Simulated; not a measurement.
# Er2Cl2O4H4, PBE: a self-consistent calculation at fixed positions

Program: an electronic-structure code (development build), plane waves with its own PAW datasets. The cell is a slab in vacuum. It was generated, and needn't be a real material.

## Input

Lengths are in Å, energies in eV and positions fractional. Keys for the starting density, mixing and convergence are left out.

```yaml
crystal:
  lattice:
    - [6.15742, 0.0, 0.0]
    - [-1.784535, -6.277368, 0.0]
    - [0.0, 0.0, 12.66499]
  atoms:
    - { symbol: Er, position: [0.279791, 0.110006, 0.071123] }
    - { symbol: Er, position: [0.718591, 0.894582, 0.209662] }
    - { symbol: Cl, position: [0.230387, 0.426607, 0.21071] }
    - { symbol: Cl, position: [0.76788, 0.573655, 0.070722] }
    - { symbol: O, position: [0.105858, 0.91418, 0.2093] }
    - { symbol: O, position: [0.893156, 0.092696, 0.072843] }
    - { symbol: H, position: [0.132899, 0.770027, 0.210259] }
    - { symbol: H, position: [0.876642, 0.2388, 0.071029] }
    - { symbol: O, position: [0.549724, 0.1607, 0.211669] }
    - { symbol: O, position: [0.452815, 0.84557, 0.06974] }
    - { symbol: H, position: [0.65812, 0.304784, 0.213431] }
    - { symbol: H, position: [0.348058, 0.697796, 0.070393] }
kpoints:
  mp_grid: { grid: [3, 3, 1], shift: [0.0, 0.0, 0.0] }
magnetization:
  spin_polarized: false
scf:
  occupations: { method: fermi_dirac }
  lower_state_search: "off"
hamiltonian:
  pseudopotentials: { kind: paw }
  xc: pbe
basis:
  ecutwfc: 420
```

## Result

- Free energy: -28672.5439 eV per cell, -2389.3787 eV per atom (its zero depends on the PAW datasets)
- Energy extrapolated to zero smearing: -28671.8922 eV per cell
- Valence electrons: 86
- k-points at the start of the run: 5
- Spin: not polarised

Electrons near each atom are the smooth valence density's integral over a sphere (radii in Å: Er 1.40, Cl 1.28, O 0.95, H 0.66). The spheres may overlap, only waves up to 11 Å⁻¹ are summed, and the values aren't ionic charges.

| Atom | Electrons |
|---|---|
| Er 1 | 19.90 |
| Er 2 | 19.91 |
| Cl 3 | 6.17 |
| Cl 4 | 6.17 |
| O 5 | 5.79 |
| O 6 | 5.80 |
| H 7 | 0.97 |
| H 8 | 1.00 |
| O 9 | 5.78 |
| O 10 | 5.78 |
| H 11 | 0.99 |
| H 12 | 0.96 |

Long-wave Fourier components of the smooth valence density, as the integral over the cell of the density times exp(-iG·r), in electrons:

| h k l | d, Å | Re | Im |
|---|---|---|---|
| 0 0 1 | 12.665 | 48.2 | -58.7 |
| 0 0 2 | 6.332 | -9.72 | -48.8 |
| 0 1 0 | 6.277 | 34.9 | -0.76 |
| 1 0 0 | 5.923 | -7.55 | 0.08 |
| 0 1 1 | 5.624 | 22.9 | -29.1 |
| 0 1 -1 | 5.624 | 16.5 | 19.3 |
| 1 0 1 | 5.365 | 1.37 | -1.51 |
| 1 0 -1 | 5.365 | -9.81 | -11.8 |
| 1 -1 0 | 5.052 | 14.0 | 0.35 |
| 1 -1 1 | 4.693 | 14.1 | -16.4 |
| 1 -1 -1 | 4.693 | 1.97 | 2.69 |
| 0 1 2 | 4.458 | -6.75 | -30.9 |
| 0 1 -2 | 4.458 | -1.92 | 10.8 |
| 1 0 2 | 4.326 | -2.03 | -11.0 |

This state isn't known to be the ground state. Spin polarisation was switched off, and a magnetic state may lie much lower.
